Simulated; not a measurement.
# ThRh2, HSE06: a self-consistent calculation at fixed positions

Program: an electronic-structure code (development build), plane waves with its own PAW datasets. The cell is a known structure type with other elements put in, at an estimated volume. It was generated, and needn't be a real material.

## Input

Lengths are in Å, energies in eV and positions fractional. Keys for the starting density, mixing and convergence are left out.

```yaml
crystal:
  lattice:
    - [0.0, 4.159818, 0.0]
    - [4.159818, 0.0, 0.0]
    - [2.079909, 2.079909, -5.056017]
  atoms:
    - { symbol: Th, position: [0.0, 0.0, 0.0] }
    - { symbol: Rh, position: [0.75, 0.25, 0.5] }
    - { symbol: Rh, position: [0.25, 0.75, 0.5] }
kpoints:
  mp_grid: { grid: [3, 3, 3], shift: [0, 0, 0] }
magnetization:
  spin_polarized: false
scf:
  occupations: { method: fermi_dirac }
hamiltonian:
  pseudopotentials: { kind: paw }
  xc: hse06
basis:
  ecutwfc: 420
```

## Result

The hybrid ran on the mesh above. Its free energy and density were then corrected to a 5×5×4 mesh, by adding the change that a PBE run showed between the two meshes.

- Free energy: -26044.6714 eV per cell, -8681.5571 eV per atom (its zero depends on the PAW datasets)
- Valence electrons: 46
- k-points at the start of the run: 6
- Spin: not polarised

Electrons near each atom are the smooth valence density's integral over a sphere (radii in Å: Th 1.40, Rh 1.40). The spheres may overlap, only waves up to 11 Å⁻¹ are summed, and the values aren't ionic charges.

| Atom | Electrons |
|---|---|
| Th 1 | 8.28 |
| Rh 2 | 16.00 |
| Rh 3 | 16.00 |

Long-wave Fourier components of the smooth valence density, as its integral over the cell times exp(-iG·r), in electrons:

| h k l | d, Å | Re | Im |
|---|---|---|---|
| 0 0 1 | 5.056 | -21.3 | 0.00 |
| 0 1 0 | 3.847 | 5.60 | 0.00 |
| 0 1 1 | 3.847 | 5.60 | 0.00 |
| 1 0 0 | 3.847 | 5.60 | 0.00 |
| 1 0 1 | 3.847 | 5.60 | 0.00 |
| 1 1 1 | 2.941 | -17.4 | 0.00 |
| 1 -1 0 | 2.941 | -17.4 | 0.00 |
| 0 1 2 | 2.619 | 2.72 | 0.00 |
| 0 1 -1 | 2.619 | 2.72 | 0.00 |
| 1 0 2 | 2.619 | 2.72 | 0.00 |
| 1 0 -1 | 2.619 | 2.72 | 0.00 |
| 1 1 0 | 2.542 | 20.8 | 0.00 |
| 1 1 2 | 2.542 | 20.8 | 0.00 |
| 1 -1 1 | 2.542 | 20.8 | 0.00 |

This state isn't known to be the ground state.
